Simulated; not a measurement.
# W4Br8, PBE +U: a self-consistent calculation at fixed positions

Program: an electronic-structure code (development build), plane waves with its own PAW datasets. The cell is a known structure type with other elements put in, then strained and with its atoms displaced. It was generated, and needn't be a real material.

## Input

Lengths are in Å, energies in eV and positions fractional. Keys for the starting density, mixing and convergence are left out.

```yaml
crystal:
  lattice:
    - [6.32579, 0.062551, 0.002912]
    - [0.03481, 3.540569, 0.093987]
    - [0.006522, 0.378261, 13.999429]
  atoms:
    - { symbol: W, position: [0.526987, 0.96808, 0.991222] }
    - { symbol: W, position: [0.459401, 0.480215, 0.483377] }
    - { symbol: W, position: [0.902869, 0.469589, 0.002754] }
    - { symbol: W, position: [0.091278, 0.982483, 0.491846] }
    - { symbol: Br, position: [0.311475, 0.466875, 0.098096] }
    - { symbol: Br, position: [0.716424, 0.969698, 0.586526] }
    - { symbol: Br, position: [0.346498, 0.976256, 0.340721] }
    - { symbol: Br, position: [0.663904, 0.477391, 0.835891] }
    - { symbol: Br, position: [0.864458, 0.500386, 0.394769] }
    - { symbol: Br, position: [0.128633, 0.016601, 0.880528] }
    - { symbol: Br, position: [0.827871, 0.985104, 0.136634] }
    - { symbol: Br, position: [0.170048, 0.514016, 0.634166] }
kpoints:
  mp_grid: { grid: [3, 5, 2], shift: [0.0, 0.0, 0.0] }
magnetization:
  spin_polarized: false
scf:
  occupations: { method: fermi_dirac }
  lower_state_search: "off"
hamiltonian:
  pseudopotentials: { kind: paw }
  xc: pbe
  hubbard:
    projectors: all-electron-ortho-atomic
    sites: [{ species: W, l: d, u_eff: 1.22 }]
basis:
  ecutwfc: 420
```

## Result

- Free energy: -63795.3530 eV per cell, -5316.2794 eV per atom (its zero depends on the PAW datasets)
- Energy extrapolated to zero smearing: -63795.1538 eV per cell
- Valence electrons: 112
- k-points at the start of the run: 16
- Spin: not polarised

Electrons near each atom are the smooth valence density's integral over a sphere (radii in Å: W 1.40, Br 1.40). The spheres may overlap, only waves up to 11 Å⁻¹ are summed, and the values aren't ionic charges.

| Atom | Electrons |
|---|---|
| W 1 | 12.07 |
| W 2 | 12.12 |
| W 3 | 12.16 |
| W 4 | 12.28 |
| Br 5 | 6.11 |
| Br 6 | 6.12 |
| Br 7 | 6.11 |
| Br 8 | 6.02 |
| Br 9 | 6.17 |
| Br 10 | 6.05 |
| Br 11 | 6.16 |
| Br 12 | 6.11 |

Eigenvalues of the Hubbard occupation matrices (for one spin):

- W 1 5d: 0.23 0.29 0.62 0.65 0.68
- W 2 5d: 0.25 0.28 0.59 0.66 0.72
- W 3 5d: 0.27 0.29 0.53 0.64 0.74
- W 4 5d: 0.28 0.31 0.55 0.65 0.72

Long-wave Fourier components of the smooth valence density, as its integral over the cell times exp(-iG·r), in electrons:

| h k l | d, Å | Re | Im |
|---|---|---|---|
| 0 0 1 | 13.985 | -0.83 | -1.46 |
| 0 0 2 | 6.992 | 48.2 | 4.45 |
| 1 0 0 | 6.325 | 0.06 | 0.07 |
| 1 0 1 | 5.763 | -2.80 | 15.1 |
| 1 0 -1 | 5.763 | 0.58 | 13.0 |
| 1 0 2 | 4.691 | -0.13 | -2.33 |
| 1 0 -2 | 4.690 | -2.28 | 3.19 |
| 0 0 3 | 4.662 | -1.88 | -4.40 |
| 1 0 3 | 3.753 | -1.70 | 6.25 |
| 1 0 -3 | 3.752 | -0.47 | 5.50 |
| 0 1 0 | 3.536 | -0.01 | 0.24 |
| 0 0 4 | 3.496 | 10.4 | -0.46 |
| 0 1 1 | 3.473 | 0.62 | -3.65 |
| 0 1 -1 | 3.385 | 0.21 | -0.04 |

This state isn't known to be the ground state.
